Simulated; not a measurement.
# Ti2N2Br2, PBE: a self-consistent calculation at fixed positions

Program: an electronic-structure code (development build), plane waves with its own PAW datasets. The cell matches entry 1537489 of the Crystallography Open Database, at 1.007 times its volume per atom.

## Input

Lengths are in Å, energies in eV and positions fractional. Keys for the starting density, mixing and convergence are left out.

```yaml
crystal:
  lattice:
    - [3.935709, 0.0, 0.0]
    - [0.0, 3.356427, 0.0]
    - [0.0, 0.0, 8.350478]
  atoms:
    - { symbol: Ti, position: [0.0, 0.5, 0.08] }
    - { symbol: Ti, position: [0.5, 0.0, 0.92] }
    - { symbol: "N", position: [0.0, 0.0, 0.95] }
    - { symbol: "N", position: [0.5, 0.5, 0.05] }
    - { symbol: Br, position: [0.0, 0.0, 0.33] }
    - { symbol: Br, position: [0.5, 0.5, 0.67] }
kpoints:
  mp_grid: { grid: [5, 5, 2], shift: [0.5, 0.5, 0.0] }
magnetization:
  spin_polarized: false
scf:
  occupations: { method: fermi_dirac }
  lower_state_search: "off"
hamiltonian:
  pseudopotentials: { kind: paw }
  xc: pbe
basis:
  ecutwfc: 420
```

## Result

- Free energy: -11341.8593 eV per cell, -1890.3099 eV per atom (its zero depends on the PAW datasets)
- Energy extrapolated to zero smearing: -11341.8587 eV per cell
- Valence electrons: 48
- k-points at the start of the run: 18
- Spin: not polarised

Electrons near each atom are the smooth valence density's integral over a sphere (radii in Å: Ti 1.40, N 1.02, Br 1.40). The spheres may overlap, only waves up to 11 Å⁻¹ are summed, and the values aren't ionic charges.

| Atom | Electrons |
|---|---|
| Ti 1 | 11.62 |
| Ti 2 | 11.62 |
| N 3 | 5.03 |
| N 4 | 5.03 |
| Br 5 | 6.06 |
| Br 6 | 6.06 |

Long-wave Fourier components of the smooth valence density, as its integral over the cell times exp(-iG·r), in electrons:

| h k l | d, Å | Re | Im |
|---|---|---|---|
| 0 0 1 | 8.351 | 22.3 | 0.00 |
| 0 0 2 | 4.175 | 11.4 | 0.00 |
| 1 0 1 | 3.560 | 0.00 | -11.9 |
| 1 0 -1 | 3.560 | 0.00 | 11.9 |
| 0 1 1 | 3.114 | 0.00 | 3.91 |
| 0 1 -1 | 3.114 | 0.00 | -3.91 |
| 1 0 2 | 2.864 | 0.00 | -3.54 |
| 1 0 -2 | 2.864 | 0.00 | 3.54 |
| 0 0 3 | 2.784 | 9.76 | 0.00 |
| 0 1 2 | 2.616 | 0.00 | 18.0 |
| 0 1 -2 | 2.616 | 0.00 | -18.0 |
| 1 1 0 | 2.554 | -2.60 | 0.00 |
| 1 -1 0 | 2.554 | -2.60 | 0.00 |
| 1 1 1 | 2.442 | -6.78 | 0.00 |

This state isn't known to be the ground state.
